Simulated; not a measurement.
# HSiGaCa, PBE: a self-consistent calculation at fixed positions

Program: an electronic-structure code (development build), plane waves with its own PAW datasets. The cell matches entry 4124017 of the Crystallography Open Database, at 0.989 times its volume per atom.

## Input

Lengths are in Å, energies in eV and positions fractional. Keys for the starting density, mixing and convergence are left out.

```yaml
crystal:
  lattice:
    - [4.075357, 0.0, 0.0]
    - [-2.037678, 3.529366, 0.0]
    - [0.0, 0.0, 4.744472]
  atoms:
    - { symbol: H, position: [0.6667, 0.3333, 0.925] }
    - { symbol: Si, position: [0.3333, 0.6667, 0.4337] }
    - { symbol: Ga, position: [0.6667, 0.3333, 0.5568] }
    - { symbol: Ca, position: [0.0, 0.0, 0.0] }
kpoints:
  mp_grid: { grid: [5, 5, 4], shift: [0.0, 0.0, 0.5] }
magnetization:
  spin_polarized: false
scf:
  occupations: { method: gaussian, width: 0.0142 }
  lower_state_search: "off"
hamiltonian:
  pseudopotentials: { kind: paw }
  xc: pbe
basis:
  ecutwfc: 420
```

## Result

- Free energy: -6253.0191 eV per cell, -1563.2548 eV per atom (its zero depends on the PAW datasets)
- Energy extrapolated to zero smearing: -6253.0191 eV per cell
- Valence electrons: 28
- k-points at the start of the run: 30
- Spin: not polarised

Electrons near each atom are the smooth valence density's integral over a sphere (radii in Å: H 0.66, Si 1.40, Ga 1.40, Ca 1.40). The spheres may overlap, only waves up to 11 Å⁻¹ are summed, and the values aren't ionic charges.

| Atom | Electrons |
|---|---|
| H 1 | 0.68 |
| Si 2 | 3.39 |
| Ga 3 | 12.30 |
| Ca 4 | 8.45 |

Long-wave Fourier components of the smooth valence density, as its integral over the cell times exp(-iG·r), in electrons:

| h k l | d, Å | Re | Im |
|---|---|---|---|
| 0 0 1 | 4.745 | -4.24 | 3.21 |
| 0 1 0 | 3.529 | 0.13 | -7.76 |
| 1 0 0 | 3.529 | 0.13 | 7.76 |
| 1 -1 0 | 3.529 | 0.12 | -7.76 |
| 0 1 1 | 2.832 | 12.8 | 4.41 |
| 0 1 -1 | 2.832 | 6.28 | 7.39 |
| 1 0 1 | 2.832 | 6.28 | -7.39 |
| 1 0 -1 | 2.832 | 12.8 | -4.41 |
| 1 -1 1 | 2.832 | 12.8 | 4.40 |
| 1 -1 -1 | 2.832 | 6.28 | 7.39 |
| 0 0 2 | 2.372 | 11.0 | -4.43 |
| 1 1 0 | 2.038 | 11.2 | 0.00 |
| 1 -2 0 | 2.038 | 11.2 | 0.00 |
| 2 -1 0 | 2.038 | 11.2 | 0.00 |

This state isn't known to be the ground state.
